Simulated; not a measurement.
# KAg2PSe4, PBE: a self-consistent calculation at fixed positions

Program: an electronic-structure code (development build), plane waves with its own PAW datasets. The cell is a known structure type with other elements put in, then strained and with its atoms displaced. It was generated, and needn't be a real material.

## Input

Lengths are in Å, energies in eV and positions fractional. Keys for the starting density, mixing and convergence are left out.

```yaml
crystal:
  lattice:
    - [-3.445741, 3.359402, 4.099855]
    - [3.411638, -3.386846, 4.094437]
    - [3.386576, 3.327681, -4.122185]
  atoms:
    - { symbol: K, position: [0.500291, 0.514944, 0.996149] }
    - { symbol: Ag, position: [0.749515, 0.250473, 0.524875] }
    - { symbol: Ag, position: [0.202973, 0.759916, 0.525626] }
    - { symbol: P, position: [0.982342, 0.950363, 0.975217] }
    - { symbol: Se, position: [0.377285, 0.299171, 0.367358] }
    - { symbol: Se, position: [0.664161, 0.054576, 0.030148] }
    - { symbol: Se, position: [0.977588, 0.931372, 0.595377] }
    - { symbol: Se, position: [0.077719, 0.67502, 0.04774] }
kpoints:
  mp_grid: { grid: [4, 4, 4], shift: [0.5, 0.0, 0.0] }
magnetization:
  spin_polarized: false
scf:
  occupations: { method: fermi_dirac }
  lower_state_search: "off"
hamiltonian:
  pseudopotentials: { kind: paw }
  xc: pbe
basis:
  ecutwfc: 420
```

## Result

- Free energy: -39350.3310 eV per cell, -4918.7914 eV per atom (its zero depends on the PAW datasets)
- Energy extrapolated to zero smearing: -39350.3271 eV per cell
- Valence electrons: 116
- k-points at the start of the run: 32
- Spin: not polarised

Electrons near each atom are the smooth valence density's integral over a sphere (radii in Å: K 1.40, Ag 1.40, P 1.39, Se 1.40). The spheres may overlap, only waves up to 11 Å⁻¹ are summed, and the values aren't ionic charges.

| Atom | Electrons |
|---|---|
| K 1 | 7.88 |
| Ag 2 | 18.26 |
| Ag 3 | 18.55 |
| P 4 | 4.93 |
| Se 5 | 15.23 |
| Se 6 | 15.05 |
| Se 7 | 15.75 |
| Se 8 | 15.31 |

Long-wave Fourier components of the smooth valence density, as its integral over the cell times exp(-iG·r), in electrons:

| h k l | d, Å | Re | Im |
|---|---|---|---|
| 1 0 -1 | 5.253 | -0.33 | -3.94 |
| 0 1 0 | 5.210 | 12.3 | 1.90 |
| 0 1 -1 | 5.198 | 4.97 | 2.95 |
| 1 0 0 | 5.163 | 9.81 | -1.19 |
| 1 -1 0 | 4.809 | -17.5 | -15.1 |
| 0 0 1 | 4.725 | -15.5 | -3.24 |
| 1 1 -1 | 4.097 | -37.7 | -7.81 |
| 1 -1 -1 | 3.399 | 1.35 | 12.9 |
| 1 -1 1 | 3.343 | -2.54 | 11.7 |
| 2 0 -1 | 3.120 | 19.0 | -22.6 |
| 0 2 -1 | 3.117 | 38.7 | -35.9 |
| 1 1 -2 | 3.112 | 26.2 | 43.9 |
| 1 1 0 | 3.079 | 34.4 | 41.0 |
| 2 -1 -1 | 2.864 | -6.23 | -22.1 |

This state isn't known to be the ground state.
